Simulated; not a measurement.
# Na, r2SCAN: a self-consistent calculation at fixed positions

Program: an electronic-structure code (development build), plane waves with its own PAW datasets. The system is an isolated atom, molecule or cluster in a periodic box.

## Input

Lengths are in Å, energies in eV and positions fractional. Keys for the starting density, mixing and convergence are left out.

```yaml
crystal:
  lattice:
    - [8.471496, 0.0, 0.0]
    - [0.0, 10.929176, 0.0]
    - [0.0, 0.0, 8.46305]
  atoms:
    - { symbol: Na, position: [0.346153, 0.101755, 0.601386] }
kpoints:
  mp_grid: { grid: [1, 1, 1], shift: [0.0, 0.0, 0.0] }
magnetization:
  spin_polarized: false
scf:
  occupations: { method: fermi_dirac }
  lower_state_search: "off"
hamiltonian:
  pseudopotentials: { kind: paw }
  xc: r2scan
basis:
  ecutwfc: 500
```

## Result

- Free energy: -1487.4388 eV per cell, -1487.4388 eV per atom (its zero depends on the PAW datasets)
- Energy extrapolated to zero smearing: -1487.3695 eV per cell
- Valence electrons: 9
- k-points at the start of the run: 1
- Spin: not polarised

Electrons near each atom are the smooth valence density's integral over a sphere (radii in Å: Na 1.40). The spheres may overlap, only waves up to 11 Å⁻¹ are summed, and the values aren't ionic charges.

| Atom | Electrons |
|---|---|
| Na 1 | 8.12 |

Long-wave Fourier components of the smooth valence density, as its integral over the cell times exp(-iG·r), in electrons:

| h k l | d, Å | Re | Im |
|---|---|---|---|
| 0 1 0 | 10.929 | 6.90 | -5.13 |
| 1 0 0 | 8.472 | -4.73 | -6.86 |
| 0 0 1 | 8.463 | -6.70 | 4.95 |
| 1 1 0 | 6.696 | -7.66 | -2.60 |
| 1 -1 0 | 6.696 | 0.28 | -8.08 |
| 0 1 1 | 6.691 | -2.35 | 7.74 |
| 0 1 -1 | 6.691 | -8.08 | 0.02 |
| 1 0 1 | 5.987 | 7.49 | 2.56 |
| 1 0 -1 | 5.987 | -0.26 | 7.91 |
| 0 2 0 | 5.465 | 2.26 | -7.50 |
| 1 1 1 | 5.251 | 7.37 | -2.36 |
| 1 1 -1 | 5.251 | 4.41 | 6.35 |
| 1 -1 1 | 5.251 | 4.38 | 6.38 |
| 1 -1 -1 | 5.251 | -4.82 | 6.05 |

This state isn't known to be the ground state.
